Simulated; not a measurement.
# Li4Be2Si2O8, a composed functional: a self-consistent calculation at fixed positions

Program: an electronic-structure code (development build), plane waves with its own PAW datasets. The cell is strained, with displaced atoms. It was generated, and needn't be a real material.

## Input

Lengths are in Å, energies in eV and positions fractional. Keys for the starting density, mixing and convergence are left out.

```yaml
crystal:
  lattice:
    - [4.732992, 0.027888, 0.054183]
    - [0.029497, 5.011087, 0.062811]
    - [0.03526, 0.077572, 6.203281]
  atoms:
    - { symbol: Li, position: [0.999175, 0.145256, 0.571121] }
    - { symbol: Li, position: [0.510785, 0.837256, 0.07527] }
    - { symbol: Li, position: [0.503903, 0.340534, 0.724922] }
    - { symbol: Li, position: [0.00695, 0.655451, 0.225964] }
    - { symbol: Be, position: [0.501204, 0.329106, 0.244295] }
    - { symbol: Be, position: [0.012223, 0.661771, 0.761495] }
    - { symbol: Si, position: [0.985588, 0.155353, 0.995702] }
    - { symbol: Si, position: [0.490094, 0.831246, 0.488226] }
    - { symbol: O, position: [0.354782, 0.157494, 0.054952] }
    - { symbol: O, position: [0.85866, 0.850484, 0.557899] }
    - { symbol: O, position: [0.430804, 0.138649, 0.456052] }
    - { symbol: O, position: [0.930935, 0.872115, 0.972522] }
    - { symbol: O, position: [0.407667, 0.632626, 0.247714] }
    - { symbol: O, position: [0.943806, 0.371111, 0.746618] }
    - { symbol: O, position: [0.853983, 0.341695, 0.199962] }
    - { symbol: O, position: [0.344455, 0.682055, 0.704563] }
kpoints:
  mp_grid: { grid: [4, 4, 3], shift: [0.0, 0.0, 0.5] }
magnetization:
  spin_polarized: false
scf:
  occupations: { method: fermi_dirac }
  lower_state_search: "off"
hamiltonian:
  pseudopotentials: { kind: paw }
  xc: { exchange: rpbe, correlation: lda }
basis:
  ecutwfc: 420
```

## Result

- Free energy: -6966.7669 eV per cell, -435.4229 eV per atom (its zero depends on the PAW datasets)
- Energy extrapolated to zero smearing: -6966.7669 eV per cell
- Valence electrons: 72
- k-points at the start of the run: 26
- Spin: not polarised

Electrons near each atom are the smooth valence density's integral over a sphere (radii in Å: Li 1.40, Be 1.31, Si 1.40, O 0.95). The spheres may overlap, only waves up to 11 Å⁻¹ are summed, and the values aren't ionic charges.

| Atom | Electrons |
|---|---|
| Li 1 | 5.24 |
| Li 2 | 5.16 |
| Li 3 | 3.38 |
| Li 4 | 4.02 |
| Be 5 | 4.50 |
| Be 6 | 4.53 |
| Si 7 | 6.58 |
| Si 8 | 6.04 |
| O 9 | 5.88 |
| O 10 | 5.86 |
| O 11 | 5.99 |
| O 12 | 6.06 |
| O 13 | 5.91 |
| O 14 | 5.91 |
| O 15 | 5.90 |
| O 16 | 5.93 |

Long-wave Fourier components of the smooth valence density, as the integral over the cell of the density times exp(-iG·r), in electrons:

| h k l | d, Å | Re | Im |
|---|---|---|---|
| 0 0 1 | 6.201 | 0.37 | -0.64 |
| 0 1 0 | 5.010 | 2.18 | 0.21 |
| 1 0 0 | 4.732 | 0.94 | -1.32 |
| 0 1 1 | 3.945 | -2.30 | -1.74 |
| 0 1 -1 | 3.850 | 1.83 | -2.45 |
| 1 0 1 | 3.793 | 4.12 | 6.47 |
| 1 0 -1 | 3.732 | 4.94 | -7.76 |
| 1 1 0 | 3.460 | 0.70 | -0.18 |
| 1 -1 0 | 3.421 | -1.35 | 1.30 |
| 0 0 2 | 3.100 | -1.98 | -11.9 |
| 1 1 1 | 3.060 | -1.87 | -0.77 |
| 1 -1 -1 | 3.001 | 3.78 | -4.05 |
| 1 -1 1 | 2.989 | -2.44 | -0.26 |
| 1 1 -1 | 2.984 | 2.29 | -4.17 |

This state isn't known to be the ground state.
